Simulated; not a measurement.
# AlS2Na, PBE: a self-consistent calculation at fixed positions

Program: an electronic-structure code (development build), plane waves with its own PAW datasets. The cell is a known structure type with other elements put in, at an estimated volume. It was generated, and needn't be a real material.

## Input

Lengths are in Å, energies in eV and positions fractional. Keys for the starting density, mixing and convergence are left out.

```yaml
crystal:
  lattice:
    - [1.665795, 2.88524, 0.0]
    - [-1.665795, 2.88524, 0.0]
    - [0.0, -1.92349, 6.976495]
  atoms:
    - { symbol: Al, position: [0.0, 0.0, 0.0] }
    - { symbol: S, position: [0.61, 0.61, 0.83] }
    - { symbol: Na, position: [0.83, 0.83, 0.49] }
    - { symbol: S, position: [0.4, 0.4, 0.2] }
kpoints:
  mp_grid: { grid: [6, 6, 3], shift: [0.0, 0.0, 0.5] }
magnetization:
  spin_polarized: false
scf:
  occupations: { method: fermi_dirac }
  lower_state_search: "off"
hamiltonian:
  pseudopotentials: { kind: paw }
  xc: pbe
basis:
  ecutwfc: 420
```

## Result

- Free energy: -3832.0622 eV per cell, -958.0156 eV per atom (its zero depends on the PAW datasets)
- Energy extrapolated to zero smearing: -3832.0622 eV per cell
- Valence electrons: 24
- k-points at the start of the run: 34
- Spin: not polarised

Electrons near each atom are the smooth valence density's integral over a sphere (radii in Å: Al 1.40, S 1.32, Na 1.40). The spheres may overlap, only waves up to 11 Å⁻¹ are summed, and the values aren't ionic charges.

| Atom | Electrons |
|---|---|
| Al 1 | 2.80 |
| S 2 | 5.65 |
| Na 3 | 8.30 |
| S 4 | 5.58 |

Long-wave Fourier components of the smooth valence density, as the integral over the cell of the density times exp(-iG·r), in electrons:

| h k l | d, Å | Re | Im |
|---|---|---|---|
| 0 0 1 | 6.976 | -1.91 | -0.95 |
| 0 0 2 | 3.488 | 3.16 | 1.76 |
| 1 0 0 | 2.858 | -0.41 | 5.88 |
| 0 1 0 | 2.858 | -0.41 | 5.88 |
| 1 1 -1 | 2.858 | -0.41 | -5.88 |
| 1 0 -1 | 2.781 | -1.90 | -5.39 |
| 0 1 -1 | 2.781 | -1.90 | -5.39 |
| 1 1 0 | 2.781 | -1.90 | 5.39 |
| 1 0 1 | 2.527 | -5.73 | -5.17 |
| 0 1 1 | 2.527 | -5.73 | -5.17 |
| 1 1 -2 | 2.527 | -5.73 | 5.17 |
| 1 0 -2 | 2.376 | 6.63 | 5.33 |
| 0 1 -2 | 2.376 | 6.63 | 5.33 |
| 1 1 1 | 2.376 | 6.63 | -5.33 |

This state isn't known to be the ground state.
